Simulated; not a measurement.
# Ag3Ca3As3, HSE06: a self-consistent calculation at fixed positions

Program: an electronic-structure code (development build), plane waves with its own PAW datasets. The cell is strained, with displaced atoms. It was generated, and needn't be a real material.

## Input

Lengths are in Å, energies in eV and positions fractional. Keys for the starting density, mixing and convergence are left out.

```yaml
crystal:
  lattice:
    - [7.114445, 0.012745, -0.018034]
    - [-3.546185, 6.165085, -0.012793]
    - [-0.010689, -0.014927, 4.227099]
  atoms:
    - { symbol: Ag, position: [0.22898, 0.976185, 0.073105] }
    - { symbol: Ag, position: [0.731476, 0.737592, 0.023114] }
    - { symbol: Ag, position: [0.022543, 0.228038, 0.015888] }
    - { symbol: Ca, position: [0.563508, 0.977448, 0.5032] }
    - { symbol: Ca, position: [0.434042, 0.402348, 0.591204] }
    - { symbol: Ca, position: [0.101673, 0.609979, 0.472786] }
    - { symbol: As, position: [0.394377, 0.714408, 0.986985] }
    - { symbol: As, position: [0.66969, 0.349113, 0.966563] }
    - { symbol: As, position: [0.028124, 0.026385, 0.434907] }
kpoints:
  mp_grid: { grid: [2, 2, 3], shift: [0, 0, 0] }
magnetization:
  spin_polarized: false
scf:
  occupations: { method: fermi_dirac, width: 0.0133 }
hamiltonian:
  pseudopotentials: { kind: paw }
  xc: hse06
basis:
  ecutwfc: 420
```

## Result

The hybrid ran on the mesh above. Its free energy and density were then corrected to a 3×3×4 mesh, by adding the change that a PBE run showed between the two meshes.

- Free energy: -42809.8579 eV per cell, -4756.6509 eV per atom (its zero depends on the PAW datasets)
- Valence electrons: 132
- k-points at the start of the run: 8
- Spin: not polarised

Electrons near each atom are the smooth valence density's integral over a sphere (radii in Å: Ag 1.40, Ca 1.40, As 1.40). The spheres may overlap, only waves up to 11 Å⁻¹ are summed, and the values aren't ionic charges.

| Atom | Electrons |
|---|---|
| Ag 1 | 18.37 |
| Ag 2 | 18.31 |
| Ag 3 | 18.24 |
| Ca 4 | 8.59 |
| Ca 5 | 8.66 |
| Ca 6 | 8.50 |
| As 7 | 14.52 |
| As 8 | 14.19 |
| As 9 | 14.51 |

Long-wave Fourier components of the smooth valence density, as the integral over the cell of the density times exp(-iG·r), in electrons:

| h k l | d, Å | Re | Im |
|---|---|---|---|
| 1 0 0 | 6.173 | 4.55 | -6.28 |
| 0 1 0 | 6.171 | 15.3 | 4.25 |
| 1 -1 0 | 6.154 | 16.1 | 2.04 |
| 0 0 1 | 4.227 | 36.9 | -9.01 |
| 1 1 0 | 3.567 | 16.2 | -29.3 |
| 2 -1 0 | 3.557 | 14.2 | 15.7 |
| 1 -2 0 | 3.556 | 12.7 | -3.07 |
| 1 0 -1 | 3.501 | 1.39 | 19.5 |
| 0 1 -1 | 3.499 | -7.27 | 17.7 |
| 1 -1 -1 | 3.486 | 7.13 | 3.59 |
| 1 -1 1 | 3.483 | 1.22 | -3.81 |
| 0 1 1 | 3.476 | 1.63 | -10.1 |
| 1 0 1 | 3.475 | -10.4 | -5.09 |
| 2 0 0 | 3.087 | 3.48 | -17.6 |

This state isn't known to be the ground state.
